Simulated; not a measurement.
# GdTl3, ωPBEh: a self-consistent calculation at fixed positions

Program: an electronic-structure code (development build), plane waves with its own PAW datasets. The cell is strained, with displaced atoms. It was generated, and needn't be a real material.

## Input

Lengths are in Å, energies in eV and positions fractional. Keys for the starting density, mixing and convergence are left out.

```yaml
crystal:
  lattice:
    - [4.547715, -0.000699, -0.001096]
    - [-0.000699, 4.547399, -0.000484]
    - [-0.001096, -0.000484, 4.547648]
  atoms:
    - { symbol: Gd, position: [0.005359, 0.073096, 0.980913], spin: 7.0 }
    - { symbol: Tl, position: [0.929882, 0.445773, 0.481626] }
    - { symbol: Tl, position: [0.425138, 0.985123, 0.439426] }
    - { symbol: Tl, position: [0.504329, 0.419426, 0.002206] }
kpoints:
  mp_grid: { grid: [2, 2, 2], shift: [0, 0, 0] }
magnetization:
  spin_polarized: true
scf:
  occupations: { method: fermi_dirac }
hamiltonian:
  pseudopotentials: { kind: paw }
  xc: wpbeh
basis:
  ecutwfc: 420
```

## Result

The hybrid ran on the mesh above. Its free energy and density were then corrected to a 4×4×4 mesh, by adding the change that a PBE run showed between the two meshes.

- Free energy: -43633.8300 eV per cell, -10908.4575 eV per atom (its zero depends on the PAW datasets)
- Valence electrons: 57
- k-points at the start of the run: 8
- Spin: collinear
- Total spin moment of the cell: about 7.0 μB

Electrons near each atom are the smooth valence density's integral over a sphere (radii in Å: Gd 1.40, Tl 1.40). The spheres may overlap, only waves up to 11 Å⁻¹ are summed, and the values aren't ionic charges. The spin moments are the program's own, from other spheres that don't overlap.

| Atom | Electrons | Spin moment, μB |
|---|---|---|
| Gd 1 | 15.96 | 7.09 |
| Tl 2 | 11.51 | 0.00 |
| Tl 3 | 11.48 | -0.01 |
| Tl 4 | 11.57 | 0.00 |

Long-wave Fourier components of the smooth valence density, as its integral over the cell times exp(-iG·r), in electrons:

| h k l | d, Å | Re | Im |
|---|---|---|---|
| 1 0 0 | 4.548 | 4.24 | -0.49 |
| 0 0 1 | 4.548 | 4.77 | -3.16 |
| 0 1 0 | 4.547 | 4.35 | -13.1 |
| 1 0 -1 | 3.216 | 3.76 | -3.28 |
| 1 -1 0 | 3.216 | 2.02 | -2.66 |
| 0 1 -1 | 3.216 | 2.79 | -5.96 |
| 0 1 1 | 3.215 | 3.79 | -7.36 |
| 1 1 0 | 3.215 | 4.64 | -11.0 |
| 1 0 1 | 3.215 | 2.06 | 2.87 |
| 1 -1 -1 | 2.626 | 25.5 | -0.30 |
| 1 1 -1 | 2.626 | 23.0 | 2.25 |
| 1 -1 1 | 2.626 | 22.7 | 6.95 |
| 1 1 1 | 2.625 | 20.8 | 8.67 |
| 2 0 0 | 2.274 | 18.2 | 6.76 |

This state isn't known to be the ground state.
